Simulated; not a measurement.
# YO6Ba2Nb, PBE: a self-consistent calculation at fixed positions

Program: an electronic-structure code (development build), plane waves with its own PAW datasets. The cell matches entry 1528502 of the Crystallography Open Database, at 1.032 times its volume per atom.

## Input

Lengths are in Å, energies in eV and positions fractional. Keys for the starting density, mixing and convergence are left out.

```yaml
crystal:
  lattice:
    - [0.0, 4.260005, 4.260005]
    - [4.260005, 0.0, 4.260005]
    - [4.260005, 4.260005, 0.0]
  atoms:
    - { symbol: "Y", position: [0.0, 0.0, 0.0] }
    - { symbol: O, position: [0.7335, 0.2665, 0.2665] }
    - { symbol: O, position: [0.2665, 0.7335, 0.2665] }
    - { symbol: O, position: [0.2665, 0.7335, 0.7335] }
    - { symbol: O, position: [0.7335, 0.2665, 0.7335] }
    - { symbol: O, position: [0.2665, 0.2665, 0.7335] }
    - { symbol: O, position: [0.7335, 0.7335, 0.2665] }
    - { symbol: Ba, position: [0.25, 0.25, 0.25] }
    - { symbol: Ba, position: [0.75, 0.75, 0.75] }
    - { symbol: Nb, position: [0.5, 0.5, 0.5] }
kpoints:
  mp_grid: { grid: [4, 4, 4], shift: [0.0, 0.0, 0.0] }
magnetization:
  spin_polarized: false
scf:
  occupations: { method: fermi_dirac }
  lower_state_search: "off"
hamiltonian:
  pseudopotentials: { kind: paw }
  xc: pbe
basis:
  ecutwfc: 420
```

## Result

- Free energy: -23720.7775 eV per cell, -2372.0778 eV per atom (its zero depends on the PAW datasets)
- Energy extrapolated to zero smearing: -23720.7775 eV per cell
- Valence electrons: 80
- k-points at the start of the run: 8
- Spin: not polarised

Electrons near each atom are the smooth valence density's integral over a sphere (radii in Å: Y 1.40, O 0.95, Ba 1.40, Nb 1.40). The spheres may overlap, only waves up to 11 Å⁻¹ are summed, and the values aren't ionic charges.

| Atom | Electrons |
|---|---|
| Y 1 | 9.09 |
| O 2 | 5.71 |
| O 3 | 5.71 |
| O 4 | 5.71 |
| O 5 | 5.71 |
| O 6 | 5.71 |
| O 7 | 5.71 |
| Ba 8 | 7.35 |
| Ba 9 | 7.35 |
| Nb 10 | 12.06 |

Long-wave Fourier components of the smooth valence density, as its integral over the cell times exp(-iG·r), in electrons:

| h k l | d, Å | Re | Im |
|---|---|---|---|
| 0 0 1 | 4.919 | -5.19 | 0.00 |
| 0 1 0 | 4.919 | -5.19 | 0.00 |
| 1 0 0 | 4.919 | -5.19 | 0.00 |
| 1 1 1 | 4.919 | -5.19 | 0.00 |
| 0 1 1 | 4.260 | 15.9 | 0.00 |
| 1 0 1 | 4.260 | 15.9 | 0.00 |
| 1 1 0 | 4.260 | 15.9 | 0.00 |
| 1 2 1 | 3.012 | 10.1 | 0.00 |
| 2 1 1 | 3.012 | 10.1 | 0.00 |
| 0 1 -1 | 3.012 | 10.1 | 0.00 |
| 1 0 -1 | 3.012 | 10.1 | 0.00 |
| 1 1 2 | 3.012 | 10.1 | 0.00 |
| 1 -1 0 | 3.012 | 10.1 | 0.00 |
| 0 1 2 | 2.569 | -0.32 | 0.00 |

This state isn't known to be the ground state.
